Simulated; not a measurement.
# Fe4Sb4S4, PBE: a self-consistent calculation at fixed positions

Program: an electronic-structure code (development build), plane waves with its own PAW datasets. The cell matches entry 1011042 of the Crystallography Open Database, at 0.979 times its volume per atom.

## Input

Lengths are in Å, energies in eV and positions fractional. Keys for the starting density, mixing and convergence are left out.

```yaml
crystal:
  lattice:
    - [5.977851, 0.0, 0.0]
    - [0.0, 5.888481, 0.0]
    - [2.251912, 0.0, 5.537476]
  atoms:
    - { symbol: Fe, position: [0.7, 0.015, 0.3] }
    - { symbol: Fe, position: [0.3, 0.515, 0.2] }
    - { symbol: Fe, position: [0.3, 0.985, 0.7] }
    - { symbol: Fe, position: [0.7, 0.485, 0.8] }
    - { symbol: Sb, position: [0.148, 0.13, 0.132] }
    - { symbol: Sb, position: [0.852, 0.63, 0.368] }
    - { symbol: Sb, position: [0.852, 0.87, 0.868] }
    - { symbol: Sb, position: [0.148, 0.37, 0.632] }
    - { symbol: S, position: [0.645, 0.144, 0.667] }
    - { symbol: S, position: [0.355, 0.644, 0.833] }
    - { symbol: S, position: [0.355, 0.856, 0.333] }
    - { symbol: S, position: [0.645, 0.356, 0.167] }
kpoints:
  mp_grid: { grid: [3, 3, 3], shift: [0.5, 0.0, 0.5] }
magnetization:
  spin_polarized: false
scf:
  occupations: { method: fermi_dirac }
  lower_state_search: "off"
hamiltonian:
  pseudopotentials: { kind: paw }
  xc: pbe
basis:
  ecutwfc: 420
```

## Result

- Free energy: -47472.4341 eV per cell, -3956.0362 eV per atom (its zero depends on the PAW datasets)
- Energy extrapolated to zero smearing: -47472.4189 eV per cell
- Valence electrons: 148
- k-points at the start of the run: 10
- Spin: not polarised

Electrons near each atom are the smooth valence density's integral over a sphere (radii in Å: Fe 1.40, Sb 1.40, S 1.32). The spheres may overlap, only waves up to 11 Å⁻¹ are summed, and the values aren't ionic charges.

| Atom | Electrons |
|---|---|
| Fe 1 | 16.44 |
| Fe 2 | 16.44 |
| Fe 3 | 16.44 |
| Fe 4 | 16.44 |
| Sb 5 | 13.24 |
| Sb 6 | 13.24 |
| Sb 7 | 13.24 |
| Sb 8 | 13.24 |
| S 9 | 5.60 |
| S 10 | 5.60 |
| S 11 | 5.60 |
| S 12 | 5.60 |

Long-wave Fourier components of the smooth valence density, as its integral over the cell times exp(-iG·r), in electrons:

| h k l | d, Å | Re | Im |
|---|---|---|---|
| 1 0 0 | 5.537 | 0.64 | 0.00 |
| 0 1 1 | 4.034 | -0.72 | 0.00 |
| 0 1 -1 | 4.034 | -0.72 | 0.00 |
| 1 1 0 | 4.034 | -11.4 | 0.00 |
| 1 -1 0 | 4.034 | 11.4 | 0.00 |
| 1 1 1 | 3.793 | 42.7 | 0.00 |
| 1 -1 1 | 3.793 | 42.7 | 0.00 |
| 1 0 2 | 2.963 | -33.9 | 0.00 |
| 0 2 0 | 2.944 | 40.2 | 0.00 |
| 1 1 -1 | 2.903 | -7.05 | 0.00 |
| 1 -1 -1 | 2.903 | -7.05 | 0.00 |
| 0 0 2 | 2.769 | -43.0 | 0.00 |
| 2 0 0 | 2.769 | -47.2 | 0.00 |
| 1 1 2 | 2.647 | -15.1 | 0.00 |

This state isn't known to be the ground state.
